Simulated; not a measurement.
# O8Tb2Si2, r2SCAN: a self-consistent calculation at fixed positions

Program: an electronic-structure code (development build), plane waves with its own PAW datasets. The cell is a known structure type with other elements put in, then strained and with its atoms displaced. It was generated, and needn't be a real material.

## Input

Lengths are in Å, energies in eV and positions fractional. Keys for the starting density, mixing and convergence are left out.

```yaml
crystal:
  lattice:
    - [-3.647631, 3.647524, 3.221457]
    - [3.643407, -3.646181, 3.215148]
    - [3.646329, 3.644878, -3.219935]
  atoms:
    - { symbol: O, position: [0.542484, 0.349164, 0.191848] }
    - { symbol: O, position: [0.105191, 0.411411, 0.316789] }
    - { symbol: O, position: [0.166943, 0.33267, 0.807199] }
    - { symbol: O, position: [0.109019, 0.766707, 0.665562] }
    - { symbol: O, position: [0.216993, 0.886118, 0.3113] }
    - { symbol: O, position: [0.643366, 0.431471, 0.798943] }
    - { symbol: O, position: [0.577819, 0.869512, 0.674025] }
    - { symbol: O, position: [0.674213, 0.866138, 0.19905] }
    - { symbol: Tb, position: [0.024577, 0.014455, 0.013544] }
    - { symbol: Tb, position: [0.731862, 0.270834, 0.491579] }
    - { symbol: Si, position: [0.525191, 0.537486, 0.996448] }
    - { symbol: Si, position: [0.233126, 0.73742, 0.45423] }
kpoints:
  mp_grid: { grid: [4, 4, 4], shift: [0.5, 0.0, 0.0] }
magnetization:
  spin_polarized: false
scf:
  occupations: { method: methfessel_paxton, width: 0.0641 }
hamiltonian:
  pseudopotentials: { kind: paw }
  xc: r2scan
basis:
  ecutwfc: 500
```

## Result

- Free energy: -25739.8475 eV per cell, -2144.9873 eV per atom (its zero depends on the PAW datasets)
- Energy extrapolated to zero smearing: -25739.8477 eV per cell
- Valence electrons: 94
- k-points at the start of the run: 32
- Spin: not polarised

Electrons near each atom are the smooth valence density's integral over a sphere (radii in Å: O 0.95, Tb 1.40, Si 1.40). The spheres may overlap, only waves up to 11 Å⁻¹ are summed, and the values aren't ionic charges.

| Atom | Electrons |
|---|---|
| O 1 | 5.67 |
| O 2 | 5.79 |
| O 3 | 5.65 |
| O 4 | 5.70 |
| O 5 | 5.99 |
| O 6 | 5.76 |
| O 7 | 5.58 |
| O 8 | 5.75 |
| Tb 9 | 16.51 |
| Tb 10 | 16.67 |
| Si 11 | 5.66 |
| Si 12 | 7.70 |

Long-wave Fourier components of the smooth valence density, as its integral over the cell times exp(-iG·r), in electrons:

| h k l | d, Å | Re | Im |
|---|---|---|---|
| 1 -1 0 | 5.157 | -0.70 | -4.12 |
| 0 0 1 | 5.155 | -2.35 | -3.24 |
| 1 0 -1 | 4.828 | 10.2 | -8.76 |
| 1 0 0 | 4.827 | 7.58 | 6.92 |
| 0 1 -1 | 4.825 | 12.2 | 9.17 |
| 0 1 0 | 4.822 | 7.21 | -10.8 |
| 1 -1 1 | 3.646 | 34.3 | 2.52 |
| 1 -1 -1 | 3.645 | 34.3 | 1.47 |
| 1 1 -1 | 3.218 | -2.22 | -0.94 |
| 2 -1 0 | 2.910 | 8.20 | -4.69 |
| 2 -1 -1 | 2.910 | 0.97 | 1.83 |
| 1 0 -2 | 2.909 | 5.03 | 4.64 |
| 0 1 -2 | 2.909 | 1.52 | -2.09 |
| 1 0 1 | 2.908 | 6.81 | -7.46 |

This state isn't known to be the ground state.
